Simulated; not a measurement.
# Na2Rh2Rb4F12, PBE: a self-consistent calculation at fixed positions

Program: an electronic-structure code (development build), plane waves with its own PAW datasets. The cell is strained, with displaced atoms. It was generated, and needn't be a real material.

## Input

Lengths are in Å, energies in eV and positions fractional. Keys for the starting density, mixing and convergence are left out.

```yaml
crystal:
  lattice:
    - [-4.190575, 0.004169, 4.159118]
    - [4.252268, 0.004517, 4.220811]
    - [0.000347, 8.447041, 0.008686]
  atoms:
    - { symbol: Na, position: [0.004996, 0.991011, 0.499707], spin: 0.0 }
    - { symbol: Na, position: [0.507338, 0.495884, 0.002962], spin: 0.0 }
    - { symbol: Rh, position: [0.968742, 0.990351, 0.989299], spin: 1.0 }
    - { symbol: Rh, position: [0.491434, 0.489112, 0.494753], spin: 1.0 }
    - { symbol: Rb, position: [0.015033, 0.508494, 0.268433], spin: 0.0 }
    - { symbol: Rb, position: [0.501435, 0.980491, 0.744424], spin: 0.0 }
    - { symbol: Rb, position: [0.020992, 0.490603, 0.745949], spin: 0.0 }
    - { symbol: Rb, position: [0.515049, 0.980079, 0.245113], spin: 0.0 }
    - { symbol: F, position: [0.238717, 0.730295, 0.512326], spin: 0.0 }
    - { symbol: F, position: [0.763426, 0.218142, 0.989013], spin: 0.0 }
    - { symbol: F, position: [0.991115, 0.007572, 0.244328], spin: 0.0 }
    - { symbol: F, position: [0.50668, 0.485787, 0.725389], spin: 0.0 }
    - { symbol: F, position: [0.225873, 0.771703, 0.995285], spin: 0.0 }
    - { symbol: F, position: [0.73078, 0.25683, 0.490383], spin: 0.0 }
    - { symbol: F, position: [0.993548, 0.007019, 0.775433], spin: 0.0 }
    - { symbol: F, position: [0.497344, 0.481474, 0.286533], spin: 0.0 }
    - { symbol: F, position: [0.250514, 0.242267, 0.009942], spin: 0.0 }
    - { symbol: F, position: [0.766322, 0.729752, 0.509375], spin: 0.0 }
    - { symbol: F, position: [0.263093, 0.266192, 0.496821], spin: 0.0 }
    - { symbol: F, position: [0.790612, 0.785487, 0.984725], spin: 0.0 }
kpoints:
  mp_grid: { grid: [3, 3, 2], shift: [0.0, 0.5, 0.0] }
magnetization:
  spin_polarized: true
scf:
  occupations: { method: fermi_dirac }
hamiltonian:
  pseudopotentials: { kind: paw }
  xc: pbe
basis:
  ecutwfc: 420
```

## Result

- Free energy: -38558.0354 eV per cell, -1927.9018 eV per atom (its zero depends on the PAW datasets)
- Energy extrapolated to zero smearing: -38558.0297 eV per cell
- Valence electrons: 172
- k-points at the start of the run: 10
- Spin: collinear, with every site's spin moment under 0.01 μB

Electrons near each atom are the smooth valence density's integral over a sphere (radii in Å: Na 1.40, Rh 1.40, Rb 1.40, F 0.96). The spheres may overlap, only waves up to 11 Å⁻¹ are summed, and the values aren't ionic charges.

| Atom | Electrons |
|---|---|
| Na 1 | 8.64 |
| Na 2 | 8.41 |
| Rh 3 | 17.98 |
| Rh 4 | 17.07 |
| Rb 5 | 7.48 |
| Rb 6 | 7.47 |
| Rb 7 | 7.48 |
| Rb 8 | 7.47 |
| F 9 | 6.70 |
| F 10 | 6.79 |
| F 11 | 6.69 |
| F 12 | 6.74 |
| F 13 | 6.71 |
| F 14 | 6.70 |
| F 15 | 6.80 |
| F 16 | 6.85 |
| F 17 | 6.69 |
| F 18 | 6.69 |
| F 19 | 6.75 |
| F 20 | 7.04 |

Long-wave Fourier components of the smooth valence density, as its integral over the cell times exp(-iG·r), in electrons:

| h k l | d, Å | Re | Im |
|---|---|---|---|
| 0 0 1 | 8.447 | -2.49 | 1.72 |
| 0 1 0 | 5.991 | 1.40 | -0.35 |
| 1 0 0 | 5.904 | 2.78 | 1.78 |
| 0 1 1 | 4.890 | 21.4 | 2.40 |
| 0 1 -1 | 4.883 | 24.8 | -0.20 |
| 1 0 1 | 4.842 | 17.3 | 5.29 |
| 1 0 -1 | 4.836 | 18.5 | 2.23 |
| 0 0 2 | 4.223 | 43.5 | 5.95 |
| 1 -1 0 | 4.221 | 43.0 | 0.96 |
| 1 1 0 | 4.190 | 42.7 | 12.6 |
| 1 -1 -1 | 3.776 | 0.22 | 3.71 |
| 1 -1 1 | 3.776 | -0.17 | 3.61 |
| 1 1 1 | 3.756 | 0.87 | 2.21 |
| 1 1 -1 | 3.750 | -0.87 | 1.11 |

This state isn't known to be the ground state.
